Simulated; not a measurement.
# O3PbTi, r2SCAN: a self-consistent calculation at fixed positions

Program: an electronic-structure code (development build), plane waves with its own PAW datasets. The cell matches entry 1521255 of the Crystallography Open Database, at 1.000 times its volume per atom.

## Input

Lengths are in Å, energies in eV and positions fractional. Keys for the starting density, mixing and convergence are left out.

```yaml
crystal:
  lattice:
    - [3.9039, 0.0, 0.0]
    - [0.0, 3.9039, 0.0]
    - [0.0, 0.0, 4.1348]
  atoms:
    - { symbol: O, position: [0.5, 0.0, 0.613] }
    - { symbol: O, position: [0.0, 0.5, 0.613] }
    - { symbol: O, position: [0.5, 0.5, 0.1339] }
    - { symbol: Pb, position: [0.0, 0.0, 0.0] }
    - { symbol: Ti, position: [0.5, 0.5, 0.5281] }
kpoints:
  mp_grid: { grid: [5, 5, 4], shift: [0.5, 0.5, 0.5] }
magnetization:
  spin_polarized: false
scf:
  occupations: { method: fermi_dirac }
  lower_state_search: "off"
hamiltonian:
  pseudopotentials: { kind: paw }
  xc: r2scan
basis:
  ecutwfc: 500
```

## Result

- Free energy: -16135.6393 eV per cell, -3227.1279 eV per atom (its zero depends on the PAW datasets)
- Energy extrapolated to zero smearing: -16135.6393 eV per cell
- Valence electrons: 44
- k-points at the start of the run: 12
- Spin: not polarised

Electrons near each atom are the smooth valence density's integral over a sphere (radii in Å: O 0.95, Pb 1.40, Ti 1.40). The spheres may overlap, only waves up to 11 Å⁻¹ are summed, and the values aren't ionic charges.

| Atom | Electrons |
|---|---|
| O 1 | 5.75 |
| O 2 | 5.75 |
| O 3 | 5.84 |
| Pb 4 | 11.82 |
| Ti 5 | 12.49 |

Long-wave Fourier components of the smooth valence density, as its integral over the cell times exp(-iG·r), in electrons:

| h k l | d, Å | Re | Im |
|---|---|---|---|
| 0 0 1 | 4.135 | -3.52 | 4.42 |
| 0 1 0 | 3.904 | -4.34 | 0.00 |
| 1 0 0 | 3.904 | -4.34 | 0.00 |
| 0 1 1 | 2.839 | 10.9 | 2.03 |
| 0 1 -1 | 2.839 | 10.9 | -2.03 |
| 1 0 1 | 2.839 | 10.9 | 2.03 |
| 1 0 -1 | 2.839 | 10.9 | -2.03 |
| 1 1 0 | 2.760 | 9.23 | 0.00 |
| 1 -1 0 | 2.760 | 9.23 | 0.00 |
| 1 1 1 | 2.296 | 7.74 | -6.51 |
| 1 1 -1 | 2.296 | 7.74 | 6.51 |
| 1 -1 1 | 2.296 | 7.74 | -6.51 |
| 1 -1 -1 | 2.296 | 7.74 | 6.51 |
| 0 0 2 | 2.067 | 9.76 | -11.3 |

This state isn't known to be the ground state.
